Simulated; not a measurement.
# Li2, PBE: a self-consistent calculation at fixed positions

Program: an electronic-structure code (development build), plane waves with its own PAW datasets. The system is an isolated atom, molecule or cluster in a periodic box.

## Input

Lengths are in Å, energies in eV and positions fractional. Keys for the starting density, mixing and convergence are left out.

```yaml
crystal:
  lattice:
    - [6.172167, 0.0, 0.0]
    - [0.0, 10.373645, 0.0]
    - [0.0, 0.0, 7.900845]
  atoms:
    - { symbol: Li, position: [0.969119, 0.007001, 0.22173] }
    - { symbol: Li, position: [0.894141, 0.160243, 0.973098] }
kpoints:
  mp_grid: { grid: [1, 1, 1], shift: [0.0, 0.0, 0.0] }
magnetization:
  spin_polarized: false
scf:
  occupations: { method: fermi_dirac }
  lower_state_search: "off"
hamiltonian:
  pseudopotentials: { kind: paw }
  xc: pbe
basis:
  ecutwfc: 420
```

## Result

- Free energy: -407.5243 eV per cell, -203.7621 eV per atom (its zero depends on the PAW datasets)
- Energy extrapolated to zero smearing: -407.5241 eV per cell
- Valence electrons: 6
- k-points at the start of the run: 1
- Spin: not polarised

Electrons near each atom are the smooth valence density's integral over a sphere (radii in Å: Li 1.40). The spheres may overlap, only waves up to 11 Å⁻¹ are summed, and the values aren't ionic charges.

| Atom | Electrons |
|---|---|
| Li 1 | 2.28 |
| Li 2 | 2.28 |

Long-wave Fourier components of the smooth valence density, as its integral over the cell times exp(-iG·r), in electrons:

| h k l | d, Å | Re | Im |
|---|---|---|---|
| 0 1 0 | 10.374 | 4.31 | -2.50 |
| 0 0 1 | 7.901 | 3.14 | -2.21 |
| 0 1 1 | 6.285 | 1.92 | -4.15 |
| 0 1 -1 | 6.285 | 1.93 | 0.17 |
| 1 0 0 | 6.172 | 4.12 | 1.89 |
| 1 1 0 | 5.304 | 4.30 | -0.41 |
| 1 -1 0 | 5.304 | 2.01 | 2.84 |
| 0 2 0 | 5.187 | 1.42 | -2.48 |
| 1 0 1 | 4.864 | 2.42 | -0.45 |
| 1 0 -1 | 4.864 | 1.88 | 3.21 |
| 1 1 1 | 4.404 | 2.74 | -2.34 |
| 1 1 -1 | 4.404 | 2.02 | 1.15 |
| 1 -1 1 | 4.404 | 0.60 | 0.22 |
| 1 -1 -1 | 4.404 | 0.02 | 4.13 |

This state isn't known to be the ground state.
